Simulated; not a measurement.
# InNSc3, a composed functional: a self-consistent calculation at fixed positions

Program: an electronic-structure code (development build), plane waves with its own PAW datasets. The cell is a known structure type with other elements put in, at an estimated volume. It was generated, and needn't be a real material.

## Input

Lengths are in Å, energies in eV and positions fractional. Keys for the starting density, mixing and convergence are left out.

```yaml
crystal:
  lattice:
    - [4.504177, 0.0, 0.0]
    - [0.0, 4.504177, 0.0]
    - [0.0, 0.0, 4.504177]
  atoms:
    - { symbol: In, position: [0.0, 0.0, 0.0] }
    - { symbol: "N", position: [0.5, 0.5, 0.5] }
    - { symbol: Sc, position: [0.5, 0.5, 0.0] }
    - { symbol: Sc, position: [0.0, 0.5, 0.5] }
    - { symbol: Sc, position: [0.5, 0.0, 0.5] }
kpoints:
  mp_grid: { grid: [4, 4, 4], shift: [0.0, 0.0, 0.0] }
magnetization:
  spin_polarized: false
scf:
  occupations: { method: fermi_dirac }
  lower_state_search: "off"
hamiltonian:
  pseudopotentials: { kind: paw }
  xc: { exchange: { slater: 0.48, pbe: 0.52 }, correlation: pbe }
basis:
  ecutwfc: 420
```

## Result

- Free energy: -12193.9903 eV per cell, -2438.7981 eV per atom (its zero depends on the PAW datasets)
- Energy extrapolated to zero smearing: -12193.9476 eV per cell
- Valence electrons: 51
- k-points at the start of the run: 10
- Spin: not polarised

Electrons near each atom are the smooth valence density's integral over a sphere (radii in Å: In 1.40, N 1.02, Sc 1.40). The spheres may overlap, only waves up to 11 Å⁻¹ are summed, and the values aren't ionic charges.

| Atom | Electrons |
|---|---|
| In 1 | 11.61 |
| N 2 | 4.84 |
| Sc 3 | 9.65 |
| Sc 4 | 9.65 |
| Sc 5 | 9.65 |

Long-wave Fourier components of the smooth valence density, as its integral over the cell times exp(-iG·r), in electrons:

| h k l | d, Å | Re | Im |
|---|---|---|---|
| 0 0 1 | 4.504 | -2.52 | 0.00 |
| 0 1 0 | 4.504 | -2.52 | 0.00 |
| 1 0 0 | 4.504 | -2.52 | 0.00 |
| 0 1 1 | 3.185 | 4.95 | 0.00 |
| 0 1 -1 | 3.185 | 4.95 | 0.00 |
| 1 0 1 | 3.185 | 4.95 | 0.00 |
| 1 0 -1 | 3.185 | 4.95 | 0.00 |
| 1 1 0 | 3.185 | 4.95 | 0.00 |
| 1 -1 0 | 3.185 | 4.95 | 0.00 |
| 1 1 1 | 2.600 | 20.1 | 0.00 |
| 1 1 -1 | 2.600 | 20.1 | 0.00 |
| 1 -1 1 | 2.600 | 20.1 | 0.00 |
| 1 -1 -1 | 2.600 | 20.1 | 0.00 |
| 0 0 2 | 2.252 | 22.2 | 0.00 |

This state isn't known to be the ground state.
